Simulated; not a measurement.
# Ca2Si2, a composed functional: a self-consistent calculation at fixed positions

Program: an electronic-structure code (development build), plane waves with its own PAW datasets. The cell is a known structure type with other elements put in, at an estimated volume, with no exact symmetry. It was generated, and needn't be a real material.

## Input

Lengths are in Å, energies in eV and positions fractional. Keys for the starting density, mixing and convergence are left out.

```yaml
crystal:
  lattice:
    - [3.99579776, 0.01137739, 0.00614127]
    - [1.98291135, -5.33436509, -0.00455056]
    - [-0.00611543, -0.00576073, -3.98679402]
  atoms:
    - { symbol: Ca, position: [0.657093, 0.708304, 0.712556] }
    - { symbol: Ca, position: [0.390092, 0.279882, 0.184779] }
    - { symbol: Si, position: [0.889701, 0.155703, 0.754489] }
    - { symbol: Si, position: [0.104797, 0.836955, 0.268778] }
kpoints:
  mp_grid: { grid: [5, 4, 5], shift: [0.5, 0.5, 0.5] }
magnetization:
  spin_polarized: false
scf:
  occupations: { method: fermi_dirac }
  lower_state_search: "off"
hamiltonian:
  pseudopotentials: { kind: paw }
  xc: { exchange: r2scan, correlation: pbe }
basis:
  ecutwfc: 500
```

## Result

- Free energy: -4922.9436 eV per cell, -1230.7359 eV per atom (its zero depends on the PAW datasets)
- Energy extrapolated to zero smearing: -4922.9103 eV per cell
- Valence electrons: 28
- k-points at the start of the run: 50
- Spin: not polarised

Electrons near each atom are the smooth valence density's integral over a sphere (radii in Å: Ca 1.40, Si 1.40). The spheres may overlap, only waves up to 11 Å⁻¹ are summed, and the values aren't ionic charges.

| Atom | Electrons |
|---|---|
| Ca 1 | 8.59 |
| Ca 2 | 8.62 |
| Si 3 | 3.38 |
| Si 4 | 3.35 |

Long-wave Fourier components of the smooth valence density, as its integral over the cell times exp(-iG·r), in electrons:

| h k l | d, Å | Re | Im |
|---|---|---|---|
| 0 1 0 | 5.340 | -0.51 | -0.06 |
| 0 0 1 | 3.987 | 0.95 | 0.39 |
| 1 0 0 | 3.749 | -6.04 | 1.39 |
| 1 1 0 | 3.736 | -4.28 | 1.01 |
| 0 1 1 | 3.199 | -8.61 | -4.27 |
| 0 1 -1 | 3.190 | 8.35 | -3.43 |
| 1 0 -1 | 2.737 | 7.34 | -3.06 |
| 1 1 -1 | 2.728 | -8.67 | 3.63 |
| 1 0 1 | 2.726 | -9.23 | -1.32 |
| 1 1 1 | 2.723 | 8.15 | 1.61 |
| 0 2 0 | 2.670 | -9.91 | -0.71 |
| 1 -1 0 | 2.666 | 8.46 | -1.60 |
| 1 2 0 | 2.651 | 9.60 | -0.65 |
| 0 2 1 | 2.221 | 2.97 | 1.12 |

This state isn't known to be the ground state.
